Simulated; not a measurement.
# TmF4, r2SCAN: a self-consistent calculation at fixed positions

Program: an electronic-structure code (development build), plane waves with its own PAW datasets. The cell is a known structure type with other elements put in, at an estimated volume. It was generated, and needn't be a real material.

## Input

Lengths are in Å, energies in eV and positions fractional. Keys for the starting density, mixing and convergence are left out.

```yaml
crystal:
  lattice:
    - [0.0, 4.309699, 0.0]
    - [4.309699, 0.0, 0.0]
    - [2.154849, 2.154849, -4.288559]
  atoms:
    - { symbol: Tm, position: [0.0, 0.0, 0.0] }
    - { symbol: F, position: [0.5, 0.0, 0.0] }
    - { symbol: F, position: [0.0, 0.5, 0.0] }
    - { symbol: F, position: [0.2277, 0.2277, 0.5446] }
    - { symbol: F, position: [0.7723, 0.7723, 0.4554] }
kpoints:
  mp_grid: { grid: [5, 5, 4], shift: [0.5, 0.5, 0.5] }
magnetization:
  spin_polarized: false
scf:
  occupations: { method: methfessel_paxton, width: 0.0107 }
hamiltonian:
  pseudopotentials: { kind: paw }
  xc: r2scan
basis:
  ecutwfc: 500
```

## Result

- Free energy: -16164.6550 eV per cell, -3232.9310 eV per atom (its zero depends on the PAW datasets)
- Energy extrapolated to zero smearing: -16164.6549 eV per cell
- Valence electrons: 51
- k-points at the start of the run: 50 (the crystal's symmetry wasn't imposed)
- Spin: not polarised

Electrons near each atom are the smooth valence density's integral over a sphere (radii in Å: Tm 1.40, F 0.96). The spheres may overlap, only waves up to 11 Å⁻¹ are summed, and the values aren't ionic charges.

| Atom | Electrons |
|---|---|
| Tm 1 | 21.18 |
| F 2 | 6.75 |
| F 3 | 6.74 |
| F 4 | 6.65 |
| F 5 | 6.65 |

Long-wave Fourier components of the smooth valence density, as its integral over the cell times exp(-iG·r), in electrons:

| h k l | d, Å | Re | Im |
|---|---|---|---|
| 0 0 1 | 4.289 | 18.7 | 0.00 |
| 0 1 0 | 3.851 | 19.2 | 0.00 |
| 1 0 0 | 3.851 | 19.2 | 0.00 |
| 0 1 1 | 3.851 | 19.2 | 0.00 |
| 1 0 1 | 3.851 | 19.2 | 0.00 |
| 1 -1 0 | 3.047 | 15.5 | 0.00 |
| 1 1 1 | 3.047 | 15.5 | 0.00 |
| 1 1 0 | 2.484 | -5.26 | 0.00 |
| 1 -1 1 | 2.484 | -5.26 | 0.00 |
| 1 -1 -1 | 2.484 | -5.26 | 0.00 |
| 1 1 2 | 2.484 | -5.26 | 0.00 |
| 0 1 -1 | 2.382 | 9.43 | 0.00 |
| 1 0 -1 | 2.382 | 9.41 | 0.00 |
| 0 1 2 | 2.382 | 9.43 | 0.00 |

This state isn't known to be the ground state.
